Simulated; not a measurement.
# N4C4Na4Se4, PBE: a self-consistent calculation at fixed positions

Program: an electronic-structure code (development build), plane waves with its own PAW datasets. The cell is a known structure type with other elements put in, then strained and with its atoms displaced. It was generated, and needn't be a real material.

## Input

Lengths are in Å, energies in eV and positions fractional. Keys for the starting density, mixing and convergence are left out.

```yaml
crystal:
  lattice:
    - [4.153877, -0.090535, 0.073516]
    - [-0.125673, 5.452533, 0.019578]
    - [0.241884, 0.046406, 14.062956]
  atoms:
    - { symbol: "N", position: [0.256524, 0.709314, 0.066223] }
    - { symbol: "N", position: [0.238505, 0.789965, 0.565209] }
    - { symbol: "N", position: [0.747624, 0.288047, 0.938628] }
    - { symbol: "N", position: [0.754682, 0.206656, 0.431764] }
    - { symbol: C, position: [0.268372, 0.882918, 0.121494] }
    - { symbol: C, position: [0.25296, 0.625968, 0.612992] }
    - { symbol: C, position: [0.752995, 0.121354, 0.884622] }
    - { symbol: C, position: [0.744242, 0.390012, 0.380359] }
    - { symbol: Na, position: [0.258988, 0.935167, 0.391757] }
    - { symbol: Na, position: [0.257507, 0.576521, 0.893977] }
    - { symbol: Na, position: [0.749501, 0.068094, 0.606614] }
    - { symbol: Na, position: [0.75659, 0.440775, 0.108315] }
    - { symbol: Se, position: [0.244581, 0.12948, 0.18645] }
    - { symbol: Se, position: [0.261586, 0.391131, 0.689423] }
    - { symbol: Se, position: [0.746069, 0.879299, 0.811464] }
    - { symbol: Se, position: [0.754228, 0.609236, 0.316095] }
kpoints:
  mp_grid: { grid: [4, 4, 2], shift: [0.5, 0.5, 0.5] }
magnetization:
  spin_polarized: false
scf:
  occupations: { method: fermi_dirac }
  lower_state_search: "off"
hamiltonian:
  pseudopotentials: { kind: paw }
  xc: pbe
basis:
  ecutwfc: 420
```

## Result

- Free energy: -30362.0189 eV per cell, -1897.6262 eV per atom (its zero depends on the PAW datasets)
- Energy extrapolated to zero smearing: -30362.0189 eV per cell
- Valence electrons: 136
- k-points at the start of the run: 16
- Spin: not polarised

Electrons near each atom are the smooth valence density's integral over a sphere (radii in Å: N 1.02, C 1.06, Na 1.40, Se 1.40). The spheres may overlap, only waves up to 11 Å⁻¹ are summed, and the values aren't ionic charges.

| Atom | Electrons |
|---|---|
| N 1 | 5.19 |
| N 2 | 5.46 |
| N 3 | 5.28 |
| N 4 | 5.19 |
| C 5 | 4.79 |
| C 6 | 5.14 |
| C 7 | 4.85 |
| C 8 | 5.22 |
| Na 9 | 8.24 |
| Na 10 | 8.25 |
| Na 11 | 8.23 |
| Na 12 | 8.26 |
| Se 13 | 15.62 |
| Se 14 | 15.55 |
| Se 15 | 15.53 |
| Se 16 | 15.96 |

Long-wave Fourier components of the smooth valence density, as its integral over the cell times exp(-iG·r), in electrons:

| h k l | d, Å | Re | Im |
|---|---|---|---|
| 0 0 1 | 14.056 | -0.14 | -0.30 |
| 0 0 2 | 7.028 | -19.9 | 0.37 |
| 0 1 0 | 5.448 | -1.71 | 0.22 |
| 0 1 1 | 5.094 | -5.81 | 0.43 |
| 0 1 -1 | 5.066 | -1.67 | -0.90 |
| 0 0 3 | 4.685 | 0.47 | -1.38 |
| 0 1 2 | 4.323 | -16.2 | 0.79 |
| 0 1 -2 | 4.289 | 18.2 | 0.59 |
| 1 0 0 | 4.149 | -1.22 | 0.11 |
| 1 0 1 | 4.018 | -0.07 | -2.04 |
| 1 0 -1 | 3.942 | -0.17 | 1.13 |
| 1 0 2 | 3.629 | -28.3 | -0.05 |
| 0 1 3 | 3.567 | -27.1 | 0.65 |
| 0 1 -3 | 3.538 | -28.1 | -0.84 |

This state isn't known to be the ground state.
